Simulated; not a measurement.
# Li4Y4O8, r2SCAN: a self-consistent calculation at fixed positions

Program: an electronic-structure code (development build), plane waves with its own PAW datasets. The cell is a known structure type with other elements put in, at an estimated volume, with no exact symmetry. It was generated, and needn't be a real material.

## Input

Lengths are in Å, energies in eV and positions fractional. Keys for the starting density, mixing and convergence are left out.

```yaml
crystal:
  lattice:
    - [6.26311912, -0.002974, 0.11139307]
    - [-0.00300619, 6.27359451, -0.05441126]
    - [-2.96260265, -0.0464199, 5.46344202]
  atoms:
    - { symbol: Li, position: [0.258571, 0.624235, 0.009127] }
    - { symbol: Li, position: [0.738591, 0.126263, 0.502857] }
    - { symbol: Li, position: [0.756031, 0.378955, 0.005788] }
    - { symbol: Li, position: [0.239295, 0.86111, 0.502033] }
    - { symbol: "Y", position: [0.240111, 0.13373, 0.981306] }
    - { symbol: "Y", position: [0.758631, 0.621449, 0.504031] }
    - { symbol: "Y", position: [0.75821, 0.8646, 0.984591] }
    - { symbol: "Y", position: [0.239773, 0.356943, 0.501721] }
    - { symbol: O, position: [0.002784, 0.143047, 0.203755] }
    - { symbol: O, position: [0.003922, 0.635982, 0.299424] }
    - { symbol: O, position: [0.996257, 0.852968, 0.798838] }
    - { symbol: O, position: [0.999544, 0.35923, 0.683996] }
    - { symbol: O, position: [0.446193, 0.104982, 0.753392] }
    - { symbol: O, position: [0.545976, 0.60192, 0.750481] }
    - { symbol: O, position: [0.54729, 0.893232, 0.249328] }
    - { symbol: O, position: [0.45949, 0.401123, 0.26636] }
kpoints:
  mp_grid: { grid: [3, 3, 3], shift: [0.0, 0.5, 0.5] }
magnetization:
  spin_polarized: false
scf:
  occupations: { method: gaussian, width: 0.057 }
  lower_state_search: "off"
hamiltonian:
  pseudopotentials: { kind: paw }
  xc: r2scan
basis:
  ecutwfc: 500
```

## Result

- Free energy: -20836.6767 eV per cell, -1302.2923 eV per atom (its zero depends on the PAW datasets)
- Energy extrapolated to zero smearing: -20836.6767 eV per cell
- Valence electrons: 104
- k-points at the start of the run: 14
- Spin: not polarised

Electrons near each atom are the smooth valence density's integral over a sphere (radii in Å: Li 1.40, Y 1.40, O 0.95). The spheres may overlap, only waves up to 11 Å⁻¹ are summed, and the values aren't ionic charges.

| Atom | Electrons |
|---|---|
| Li 1 | 2.78 |
| Li 2 | 2.84 |
| Li 3 | 2.81 |
| Li 4 | 2.86 |
| Y 5 | 8.93 |
| Y 6 | 9.03 |
| Y 7 | 8.98 |
| Y 8 | 9.06 |
| O 9 | 5.71 |
| O 10 | 5.70 |
| O 11 | 5.73 |
| O 12 | 5.75 |
| O 13 | 5.71 |
| O 14 | 5.70 |
| O 15 | 5.66 |
| O 16 | 5.70 |

Long-wave Fourier components of the smooth valence density, as the integral over the cell of the density times exp(-iG·r), in electrons:

| h k l | d, Å | Re | Im |
|---|---|---|---|
| 0 1 0 | 6.273 | -1.02 | -0.41 |
| 1 0 0 | 5.559 | 2.84 | -0.11 |
| 0 0 1 | 5.515 | -1.25 | 1.57 |
| 1 0 -1 | 5.332 | -0.48 | 0.24 |
| 1 -1 0 | 4.179 | 18.6 | -0.63 |
| 0 1 -1 | 4.178 | 17.9 | 0.24 |
| 1 1 0 | 4.142 | -18.6 | -1.10 |
| 0 1 1 | 4.107 | 17.6 | 2.60 |
| 1 1 -1 | 4.079 | 0.17 | 1.88 |
| 1 -1 -1 | 4.047 | -0.57 | -1.48 |
| 1 0 1 | 3.239 | -0.19 | 0.15 |
| 0 2 0 | 3.136 | -1.40 | -0.31 |
| 2 0 -1 | 3.128 | 0.50 | 2.57 |
| 1 0 -2 | 3.105 | 3.83 | 1.77 |

This state isn't known to be the ground state.
